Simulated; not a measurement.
# Be16O16, PBE +U: a self-consistent calculation at fixed positions

Program: an electronic-structure code (development build), plane waves with its own PAW datasets. The cell is a slab in vacuum. It was generated, and needn't be a real material.

## Input

Lengths are in Å, energies in eV and positions fractional. Keys for the starting density, mixing and convergence are left out.

```yaml
crystal:
  lattice:
    - [10.66519062, 0.0, 0.0]
    - [-5.33259531, 9.23632601, 0.0]
    - [0.0, 0.0, 12.0]
  atoms:
    - { symbol: Be, position: [0.008913665, 0.004456833, 0.5] }
    - { symbol: Be, position: [0.0, 0.25, 0.5] }
    - { symbol: Be, position: [0.0, 0.5, 0.5] }
    - { symbol: Be, position: [0.0, 0.75, 0.5] }
    - { symbol: Be, position: [0.25, 0.0, 0.5] }
    - { symbol: Be, position: [0.25, 0.25, 0.5] }
    - { symbol: Be, position: [0.25, 0.5, 0.5] }
    - { symbol: Be, position: [0.25, 0.75, 0.5] }
    - { symbol: Be, position: [0.5, 0.0, 0.5] }
    - { symbol: Be, position: [0.5, 0.25, 0.5] }
    - { symbol: Be, position: [0.5, 0.5, 0.5] }
    - { symbol: Be, position: [0.5, 0.75, 0.5] }
    - { symbol: Be, position: [0.745543167, 0.004456833, 0.5] }
    - { symbol: Be, position: [0.75, 0.25, 0.5] }
    - { symbol: Be, position: [0.75, 0.5, 0.5] }
    - { symbol: Be, position: [0.745543167, 0.741086335, 0.5] }
    - { symbol: O, position: [0.083333333, 0.166666667, 0.5] }
    - { symbol: O, position: [0.083333333, 0.416666667, 0.5] }
    - { symbol: O, position: [0.083333333, 0.666666667, 0.5] }
    - { symbol: O, position: [0.083333333, 0.916666667, 0.5] }
    - { symbol: O, position: [0.333333333, 0.166666667, 0.5] }
    - { symbol: O, position: [0.333333333, 0.416666667, 0.5] }
    - { symbol: O, position: [0.333333333, 0.666666667, 0.5] }
    - { symbol: O, position: [0.333333333, 0.916666667, 0.5] }
    - { symbol: O, position: [0.583333333, 0.166666667, 0.5] }
    - { symbol: O, position: [0.583333333, 0.416666667, 0.5] }
    - { symbol: O, position: [0.583333333, 0.666666667, 0.5] }
    - { symbol: O, position: [0.583333333, 0.916666667, 0.5] }
    - { symbol: O, position: [0.833333333, 0.166666667, 0.5] }
    - { symbol: O, position: [0.833333333, 0.416666667, 0.5] }
    - { symbol: O, position: [0.833333333, 0.666666667, 0.5] }
    - { symbol: O, position: [0.833333333, 0.916666667, 0.5], spin: 1.0 }
kpoints:
  mp_grid: { grid: [2, 2, 1], shift: [0.0, 0.0, 0.0] }
magnetization:
  spin_polarized: true
scf:
  occupations: { method: fermi_dirac, width: 0.0144 }
hamiltonian:
  pseudopotentials: { kind: paw }
  xc: pbe
  hubbard:
    projectors: all-electron-ortho-atomic
    sites: [{ species: O, l: p, u_eff: 8.07 }]
basis:
  ecutwfc: 420
total_charge: 1
```

## Result

- Free energy: -10579.6590 eV per cell, -330.6143 eV per atom (its zero depends on the PAW datasets)
- Energy extrapolated to zero smearing: -10579.6590 eV per cell
- Valence electrons: 127
- k-points at the start of the run: 2
- Spin: collinear
- Total spin moment of the cell: about 1.0 μB

Electrons near each atom are the smooth valence density's integral over a sphere (radii in Å: Be 1.31, O 0.95). The spheres may overlap, only waves up to 11 Å⁻¹ are summed, and the values aren't ionic charges. The spin moments are the program's own, from other spheres that don't overlap.

| Atom | Electrons | Spin moment, μB |
|---|---|---|
| Be 1 | 4.74 | 0.00 |
| Be 2 | 4.72 | 0.00 |
| Be 3 | 4.73 | 0.00 |
| Be 4 | 4.72 | 0.00 |
| Be 5 | 4.72 | 0.00 |
| Be 6 | 4.72 | 0.00 |
| Be 7 | 4.73 | 0.00 |
| Be 8 | 4.73 | 0.00 |
| Be 9 | 4.72 | 0.00 |
| Be 10 | 4.72 | 0.00 |
| Be 11 | 4.72 | 0.00 |
| Be 12 | 4.72 | 0.00 |
| Be 13 | 4.74 | 0.00 |
| Be 14 | 4.72 | 0.00 |
| Be 15 | 4.72 | 0.00 |
| Be 16 | 4.74 | 0.00 |
| O 17 | 6.02 | 0.00 |
| O 18 | 6.01 | 0.00 |
| O 19 | 6.01 | 0.00 |
| O 20 | 6.02 | 0.00 |
| O 21 | 6.01 | 0.00 |
| O 22 | 6.01 | 0.00 |
| O 23 | 6.01 | 0.00 |
| O 24 | 6.01 | 0.00 |
| O 25 | 6.01 | 0.00 |
| O 26 | 6.01 | 0.00 |
| O 27 | 6.02 | 0.00 |
| O 28 | 6.02 | 0.00 |
| O 29 | 6.02 | 0.00 |
| O 30 | 6.01 | 0.00 |
| O 31 | 6.02 | 0.00 |
| O 32 | 5.61 | 0.67 |

Long-wave Fourier components of the smooth valence density, as its integral over the cell times exp(-iG·r), in electrons:

| h k l | d, Å | Re | Im |
|---|---|---|---|
| 0 0 1 | 12.000 | -123 | 0.00 |
| 0 1 0 | 9.236 | -0.54 | -0.34 |
| 1 0 0 | 9.236 | -0.34 | -0.54 |
| 1 -1 0 | 9.236 | -0.54 | -0.34 |
| 1 0 1 | 7.319 | 0.31 | 0.49 |
| 1 0 -1 | 7.319 | 0.31 | 0.49 |
| 1 -1 1 | 7.319 | 0.49 | 0.31 |
| 1 -1 -1 | 7.319 | 0.49 | 0.31 |
| 0 1 1 | 7.319 | 0.49 | 0.31 |
| 0 1 -1 | 7.319 | 0.49 | 0.31 |
| 0 0 2 | 6.000 | 113 | 0.00 |
| 1 1 0 | 5.333 | 0.00 | -0.65 |
| 1 -2 0 | 5.333 | -0.65 | 0.00 |
| 2 -1 0 | 5.333 | 0.00 | -0.65 |

This state isn't known to be the ground state.
